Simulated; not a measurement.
# Pd2Cl4, LDA: a self-consistent calculation at fixed positions

Program: an electronic-structure code (development build), plane waves with its own PAW datasets. The cell matches entry 1010447 of the Crystallography Open Database, at 1.041 times its volume per atom.

## Input

Lengths are in Å, energies in eV and positions fractional. Keys for the starting density, mixing and convergence are left out.

```yaml
crystal:
  lattice:
    - [3.861839, 0.0, 0.0]
    - [0.0, 3.385444, 0.0]
    - [0.0, 0.0, 11.149666]
  atoms:
    - { symbol: Pd, position: [0.0, 0.5, 0.0], spin: 1, spin_axis: [-0.6598, -0.65072, 0.37581] }
    - { symbol: Pd, position: [0.5, 0.0, 0.5], spin: 1, spin_axis: [-0.66903, -0.61365, 0.41932] }
    - { symbol: Cl, position: [0.173, 0.0, 0.132] }
    - { symbol: Cl, position: [0.327, 0.5, 0.632] }
    - { symbol: Cl, position: [0.673, 0.5, 0.368] }
    - { symbol: Cl, position: [0.827, 0.0, 0.868] }
kpoints:
  mp_grid: { grid: [5, 5, 2], shift: [0.0, 0.5, 0.5] }
magnetization:
  noncollinear: true
  spin_orbit: false
scf:
  occupations: { method: fermi_dirac }
hamiltonian:
  pseudopotentials: { kind: paw }
  xc: lda
basis:
  ecutwfc: 420
```

## Result

- Free energy: -17867.7096 eV per cell, -2977.9516 eV per atom (its zero depends on the PAW datasets)
- Energy extrapolated to zero smearing: -17867.7026 eV per cell
- Valence electrons: 64
- k-points at the start of the run: 9
- Spin: spinor wavefunctions, with every site's spin moment under 0.01 μB

Electrons near each atom are the smooth valence density's integral over a sphere (radii in Å: Pd 1.40, Cl 1.28). The spheres may overlap, only waves up to 11 Å⁻¹ are summed, and the values aren't ionic charges.

| Atom | Electrons |
|---|---|
| Pd 1 | 17.32 |
| Pd 2 | 17.32 |
| Cl 3 | 6.18 |
| Cl 4 | 6.18 |
| Cl 5 | 6.18 |
| Cl 6 | 6.18 |

Long-wave Fourier components of the smooth valence density, as its integral over the cell times exp(-iG·r), in electrons:

| h k l | d, Å | Re | Im |
|---|---|---|---|
| 0 0 2 | 5.575 | 29.2 | 0.00 |
| 1 0 1 | 3.649 | 31.6 | 0.00 |
| 1 0 -1 | 3.649 | 31.6 | 0.00 |
| 0 1 1 | 3.239 | -14.2 | 0.00 |
| 0 1 -1 | 3.239 | -14.2 | 0.00 |
| 1 0 2 | 3.175 | -12.8 | 0.00 |
| 1 0 -2 | 3.175 | 12.8 | 0.00 |
| 0 0 4 | 2.787 | 9.70 | 0.00 |
| 1 0 3 | 2.678 | 16.7 | 0.00 |
| 1 0 -3 | 2.678 | 16.7 | 0.00 |
| 1 1 0 | 2.546 | -15.1 | 0.00 |
| 1 -1 0 | 2.546 | -15.1 | 0.00 |
| 0 1 3 | 2.503 | -27.9 | 0.00 |
| 0 1 -3 | 2.503 | -27.9 | 0.00 |

This state isn't known to be the ground state.
